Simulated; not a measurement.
# Cu4B2Zr3, a composed functional: a self-consistent calculation at fixed positions

Program: an electronic-structure code (development build), plane waves with its own PAW datasets. The cell is a known structure type with other elements put in, at an estimated volume. It was generated, and needn't be a real material.

## Input

Lengths are in Å, energies in eV and positions fractional. Keys for the starting density, mixing and convergence are left out.

```yaml
crystal:
  lattice:
    - [3.015734, 5.2234, 0.0]
    - [-3.015734, 5.2234, 0.0]
    - [0.0, 0.0, 3.767301]
  atoms:
    - { symbol: Cu, position: [0.0, 0.0, 0.5] }
    - { symbol: Cu, position: [0.249, 0.751, 0.0] }
    - { symbol: Cu, position: [0.751, 0.0, 0.0] }
    - { symbol: Cu, position: [0.0, 0.249, 0.0] }
    - { symbol: B, position: [0.3333, 0.3334, 0.0] }
    - { symbol: B, position: [0.6667, 0.6666, 0.0] }
    - { symbol: Zr, position: [0.58, 0.42, 0.5] }
    - { symbol: Zr, position: [0.42, 0.0, 0.5] }
    - { symbol: Zr, position: [0.0, 0.58, 0.5] }
kpoints:
  mp_grid: { grid: [2, 2, 3], shift: [0, 0, 0] }
magnetization:
  spin_polarized: false
scf:
  occupations: { method: fermi_dirac }
hamiltonian:
  pseudopotentials: { kind: paw }
  xc: { exchange: pbesol, correlation: pbesol, exx: { coeff: 0.289 } }
basis:
  ecutwfc: 420
```

## Result

The hybrid ran on the mesh above. Its free energy and density were then corrected to a 4×4×5 mesh, by adding the change that a PBEsol run showed between the two meshes.

- Free energy: -39156.5955 eV per cell, -4350.7328 eV per atom (its zero depends on the PAW datasets)
- Valence electrons: 118
- k-points at the start of the run: 6
- Spin: not polarised

Electrons near each atom are the smooth valence density's integral over a sphere (radii in Å: Cu 1.40, B 1.15, Zr 1.40). The spheres may overlap, only waves up to 11 Å⁻¹ are summed, and the values aren't ionic charges.

| Atom | Electrons |
|---|---|
| Cu 1 | 19.24 |
| Cu 2 | 19.05 |
| Cu 3 | 19.05 |
| Cu 4 | 19.05 |
| B 5 | 2.75 |
| B 6 | 2.75 |
| Zr 7 | 10.03 |
| Zr 8 | 10.04 |
| Zr 9 | 10.03 |

Long-wave Fourier components of the smooth valence density, as its integral over the cell times exp(-iG·r), in electrons:

| h k l | d, Å | Re | Im |
|---|---|---|---|
| 0 1 0 | 5.223 | 25.4 | 0.00 |
| 1 0 0 | 5.223 | 25.5 | -0.01 |
| 1 1 0 | 5.223 | 25.5 | -0.01 |
| 0 0 1 | 3.767 | 13.5 | 0.00 |
| 0 1 1 | 3.055 | 3.27 | 0.00 |
| 0 1 -1 | 3.055 | 3.27 | 0.00 |
| 1 0 1 | 3.055 | 3.28 | 0.01 |
| 1 0 -1 | 3.055 | 3.28 | 0.01 |
| 1 1 1 | 3.055 | 3.28 | 0.01 |
| 1 1 -1 | 3.055 | 3.28 | 0.01 |
| 1 2 0 | 3.016 | -4.08 | 18.5 |
| 1 -1 0 | 3.016 | -4.08 | 18.5 |
| 2 1 0 | 3.016 | -4.07 | -18.5 |
| 0 2 0 | 2.612 | 8.98 | 0.00 |

This state isn't known to be the ground state.
